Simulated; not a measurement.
# Mn4Ga4, a composed functional +U: a self-consistent calculation at fixed positions

Program: an electronic-structure code (development build), plane waves with its own PAW datasets. The cell is a known structure type with other elements put in, at an estimated volume. It was generated, and needn't be a real material.

## Input

Lengths are in Å, energies in eV and positions fractional. Keys for the starting density, mixing and convergence are left out.

```yaml
crystal:
  lattice:
    - [4.618147, 0.0, 0.0]
    - [0.0, 4.618147, 0.0]
    - [0.0, 0.0, 4.618147]
  atoms:
    - { symbol: Mn, position: [0.1381, 0.1381, 0.1381] }
    - { symbol: Mn, position: [0.3619, 0.8619, 0.6381] }
    - { symbol: Mn, position: [0.6381, 0.3619, 0.8619] }
    - { symbol: Mn, position: [0.8619, 0.6381, 0.3619] }
    - { symbol: Ga, position: [0.8462, 0.8462, 0.8462] }
    - { symbol: Ga, position: [0.6538, 0.1538, 0.3462] }
    - { symbol: Ga, position: [0.3462, 0.6538, 0.1538] }
    - { symbol: Ga, position: [0.1538, 0.3462, 0.6538] }
kpoints:
  mp_grid: { grid: [4, 4, 4], shift: [0.0, 0.0, 0.0] }
magnetization:
  spin_polarized: false
scf:
  occupations: { method: gaussian, width: 0.023 }
  lower_state_search: "off"
hamiltonian:
  pseudopotentials: { kind: paw }
  xc:
    exchange: { pbe: { weight: 1.0, kappa: 0.98, mu: 0.1706 } }
    correlation: pbe
  hubbard: { projectors: atomic, sites: [{ species: Mn, l: d, u_eff: 6.22 }] }
basis:
  ecutwfc: 420
```

## Result

- Free energy: -30549.4148 eV per cell, -3818.6768 eV per atom (its zero depends on the PAW datasets)
- Energy extrapolated to zero smearing: -30549.4121 eV per cell
- Valence electrons: 112
- k-points at the start of the run: 11
- Spin: not polarised

Electrons near each atom are the smooth valence density's integral over a sphere (radii in Å: Mn 1.40, Ga 1.40). The spheres may overlap, only waves up to 11 Å⁻¹ are summed, and the values aren't ionic charges.

| Atom | Electrons |
|---|---|
| Mn 1 | 15.00 |
| Mn 2 | 15.00 |
| Mn 3 | 15.00 |
| Mn 4 | 15.00 |
| Ga 5 | 12.56 |
| Ga 6 | 12.56 |
| Ga 7 | 12.56 |
| Ga 8 | 12.56 |

Eigenvalues of the Hubbard occupation matrices (for one spin):

- Mn 1 3d: 0.56 0.56 0.71 0.71 0.86
- Mn 2 3d: 0.56 0.56 0.71 0.71 0.86
- Mn 3 3d: 0.56 0.56 0.71 0.71 0.86
- Mn 4 3d: 0.56 0.56 0.71 0.71 0.86

Long-wave Fourier components of the smooth valence density, as the integral over the cell of the density times exp(-iG·r), in electrons:

| h k l | d, Å | Re | Im |
|---|---|---|---|
| 0 1 1 | 3.265 | 0.00 | -3.96 |
| 0 1 -1 | 3.265 | 0.00 | -3.96 |
| 1 0 1 | 3.265 | 0.00 | -3.96 |
| 1 0 -1 | 3.265 | 0.00 | 3.96 |
| 1 1 0 | 3.265 | 0.00 | -3.96 |
| 1 -1 0 | 3.265 | 0.00 | -3.96 |
| 1 1 1 | 2.666 | 16.9 | -1.63 |
| 1 1 -1 | 2.666 | 16.9 | 1.63 |
| 1 -1 1 | 2.666 | 16.9 | 1.63 |
| 1 -1 -1 | 2.666 | 16.9 | -1.63 |
| 0 0 2 | 2.309 | -16.5 | 0.00 |
| 0 2 0 | 2.309 | -16.5 | 0.00 |
| 2 0 0 | 2.309 | -16.5 | 0.00 |
| 0 1 2 | 2.065 | 0.00 | -4.60 |

A later search on this cell and these settings reached a state 344 meV per atom lower, so the state above isn't the ground state. Spin polarisation was switched off, and a magnetic state may lie much lower.
